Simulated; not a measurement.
# TiS, r2SCAN: a self-consistent calculation at fixed positions

Program: an electronic-structure code (development build), plane waves with its own PAW datasets. The cell is a known structure type with other elements put in, at an estimated volume. It was generated, and needn't be a real material.

## Input

Lengths are in Å, energies in eV and positions fractional. Keys for the starting density, mixing and convergence are left out.

```yaml
crystal:
  lattice:
    - [0.0, 2.62567685, 2.62567685]
    - [2.62567685, 0.0, 2.62567685]
    - [2.62567685, 2.62567685, 0.0]
  atoms:
    - { symbol: Ti, position: [0.0, 0.0, 0.0], spin: 2.0 }
    - { symbol: S, position: [0.5, 0.5, 0.5] }
kpoints:
  mp_grid: { grid: [6, 6, 6], shift: [0.0, 0.0, 0.0] }
magnetization:
  spin_polarized: true
scf:
  occupations: { method: gaussian, width: 0.0773 }
hamiltonian:
  pseudopotentials: { kind: paw }
  xc: r2scan
basis:
  ecutwfc: 500
```

## Result

- Free energy: -3412.7504 eV per cell, -1706.3752 eV per atom (its zero depends on the PAW datasets)
- Energy extrapolated to zero smearing: -3412.7468 eV per cell
- Valence electrons: 18
- k-points at the start of the run: 112 (the crystal's symmetry wasn't imposed)
- Spin: collinear
- Total spin moment of the cell: about 1.6 μB

Electrons near each atom are the smooth valence density's integral over a sphere (radii in Å: Ti 1.40, S 1.32). The spheres may overlap, only waves up to 11 Å⁻¹ are summed, and the values aren't ionic charges. The spin moments are the program's own, from other spheres that don't overlap.

| Atom | Electrons | Spin moment, μB |
|---|---|---|
| Ti 1 | 10.71 | 1.31 |
| S 2 | 5.50 | 0.02 |

Long-wave Fourier components of the smooth valence density, as the integral over the cell of the density times exp(-iG·r), in electrons:

| h k l | d, Å | Re | Im |
|---|---|---|---|
| 0 0 1 | 3.032 | 4.65 | 0.00 |
| 0 1 0 | 3.032 | 4.67 | 0.00 |
| 1 0 0 | 3.032 | 4.65 | 0.00 |
| 1 1 1 | 3.032 | 4.65 | 0.00 |
| 0 1 1 | 2.626 | 8.55 | 0.00 |
| 1 0 1 | 2.626 | 8.55 | 0.00 |
| 1 1 0 | 2.626 | 8.55 | 0.00 |
| 0 1 -1 | 1.857 | 5.00 | 0.00 |
| 1 0 -1 | 1.857 | 4.89 | 0.00 |
| 1 1 2 | 1.857 | 4.89 | 0.00 |
| 1 2 1 | 1.857 | 5.00 | 0.00 |
| 1 -1 0 | 1.857 | 5.00 | 0.00 |
| 2 1 1 | 1.857 | 4.89 | 0.00 |
| 0 1 2 | 1.583 | 3.29 | 0.00 |

This state isn't known to be the ground state.
